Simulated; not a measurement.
# B4O6, a composed functional: a self-consistent calculation at fixed positions

Program: an electronic-structure code (development build), plane waves with its own PAW datasets. The cell is a known structure type with other elements put in, then strained and with its atoms displaced. It was generated, and needn't be a real material.

## Input

Lengths are in Å, energies in eV and positions fractional. Keys for the starting density, mixing and convergence are left out.

```yaml
crystal:
  lattice:
    - [2.161196, 3.724158, -0.048045]
    - [-1.960138, 3.608077, 0.016896]
    - [-0.134264, -2.462701, 4.146747]
  atoms:
    - { symbol: B, position: [0.017264, 0.004979, 0.999481] }
    - { symbol: B, position: [0.521066, 0.497982, 0.512234] }
    - { symbol: B, position: [0.234622, 0.250337, 0.745274] }
    - { symbol: B, position: [0.738966, 0.766098, 0.269231] }
    - { symbol: O, position: [0.528189, 0.930707, 0.738057] }
    - { symbol: O, position: [0.262417, 0.52801, 0.753259] }
    - { symbol: O, position: [0.965322, 0.246989, 0.779761] }
    - { symbol: O, position: [0.447275, 0.093348, 0.272344] }
    - { symbol: O, position: [0.725108, 0.453416, 0.231718] }
    - { symbol: O, position: [0.054169, 0.751525, 0.256286] }
kpoints:
  mp_grid: { grid: [3, 3, 3], shift: [0, 0, 0] }
magnetization:
  spin_polarized: false
scf:
  occupations: { method: cold, width: 0.0306 }
hamiltonian:
  pseudopotentials: { kind: paw }
  xc:
    exchange: hjs_pbesol
    correlation: pbesol
    exx: { coeff: 0.261, omega: 0.238 }
basis:
  ecutwfc: 420
```

## Result

The hybrid ran on the mesh above. Its free energy and density were then corrected to a 5×5×4 mesh, by adding the change that a PBEsol run showed between the two meshes.

- Free energy: -3989.5512 eV per cell, -398.9551 eV per atom (its zero depends on the PAW datasets)
- Valence electrons: 48
- k-points at the start of the run: 14
- Spin: not polarised

Electrons near each atom are the smooth valence density's integral over a sphere (radii in Å: B 1.15, O 0.95). The spheres may overlap, only waves up to 11 Å⁻¹ are summed, and the values aren't ionic charges.

| Atom | Electrons |
|---|---|
| B 1 | 2.78 |
| B 2 | 3.07 |
| B 3 | 7.49 |
| B 4 | 6.58 |
| O 5 | 6.09 |
| O 6 | 6.13 |
| O 7 | 6.13 |
| O 8 | 6.09 |
| O 9 | 6.07 |
| O 10 | 5.97 |

Long-wave Fourier components of the smooth valence density, as its integral over the cell times exp(-iG·r), in electrons:

| h k l | d, Å | Re | Im |
|---|---|---|---|
| 0 0 1 | 4.135 | 0.07 | 0.12 |
| 1 1 -1 | 3.519 | -1.18 | -0.15 |
| 1 0 0 | 3.494 | -1.17 | -1.35 |
| 0 1 0 | 3.394 | -0.73 | -1.20 |
| 1 0 -1 | 3.207 | -3.18 | 0.14 |
| 1 1 0 | 3.143 | -3.50 | -0.20 |
| 0 1 -1 | 3.022 | -4.29 | -1.13 |
| 1 1 -2 | 2.375 | 5.50 | 0.07 |
| 0 1 1 | 2.350 | 3.56 | -0.78 |
| 1 0 1 | 2.334 | 7.44 | 0.73 |
| 2 1 -1 | 2.152 | -6.60 | -0.33 |
| 1 0 -2 | 2.087 | -0.08 | -0.17 |
| 0 0 2 | 2.067 | -19.4 | 1.31 |
| 1 -1 0 | 2.058 | -5.15 | -0.47 |

This state isn't known to be the ground state.
